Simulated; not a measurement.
# NaBr, PBE: a self-consistent calculation at fixed positions

Program: an electronic-structure code (development build), plane waves with its own PAW datasets. The cell matches entry 1010045 of the Crystallography Open Database, at 1.038 times its volume per atom.

## Input

Lengths are in Å, energies in eV and positions fractional. Keys for the starting density, mixing and convergence are left out.

```yaml
crystal:
  lattice:
    - [0.0, 3.017955, 3.017955]
    - [3.017955, 0.0, 3.017955]
    - [3.017955, 3.017955, 0.0]
  atoms:
    - { symbol: Na, position: [0.0, 0.0, 0.0] }
    - { symbol: Br, position: [0.5, 0.5, 0.5] }
kpoints:
  mp_grid: { grid: [5, 5, 5], shift: [0.0, 0.0, 0.0] }
magnetization:
  spin_polarized: false
scf:
  occupations: { method: fermi_dirac }
  lower_state_search: "off"
hamiltonian:
  pseudopotentials: { kind: paw }
  xc: pbe
basis:
  ecutwfc: 420
```

## Result

- Free energy: -4272.7636 eV per cell, -2136.3818 eV per atom (its zero depends on the PAW datasets)
- Energy extrapolated to zero smearing: -4272.7636 eV per cell
- Valence electrons: 16
- k-points at the start of the run: 10
- Spin: not polarised

Electrons near each atom are the smooth valence density's integral over a sphere (radii in Å: Na 1.40, Br 1.40). The spheres may overlap, only waves up to 11 Å⁻¹ are summed, and the values aren't ionic charges.

| Atom | Electrons |
|---|---|
| Na 1 | 8.20 |
| Br 2 | 6.11 |

Long-wave Fourier components of the smooth valence density, as its integral over the cell times exp(-iG·r), in electrons:

| h k l | d, Å | Re | Im |
|---|---|---|---|
| 0 0 1 | 3.485 | 3.31 | 0.00 |
| 0 1 0 | 3.485 | 3.31 | 0.00 |
| 1 0 0 | 3.485 | 3.31 | 0.00 |
| 1 1 1 | 3.485 | 3.31 | 0.00 |
| 0 1 1 | 3.018 | 9.58 | 0.00 |
| 1 0 1 | 3.018 | 9.58 | 0.00 |
| 1 1 0 | 3.018 | 9.58 | 0.00 |
| 0 1 -1 | 2.134 | 6.62 | 0.00 |
| 1 0 -1 | 2.134 | 6.62 | 0.00 |
| 1 1 2 | 2.134 | 6.62 | 0.00 |
| 1 2 1 | 2.134 | 6.62 | 0.00 |
| 1 -1 0 | 2.134 | 6.62 | 0.00 |
| 2 1 1 | 2.134 | 6.62 | 0.00 |
| 0 1 2 | 1.820 | 4.58 | 0.00 |

This state isn't known to be the ground state.
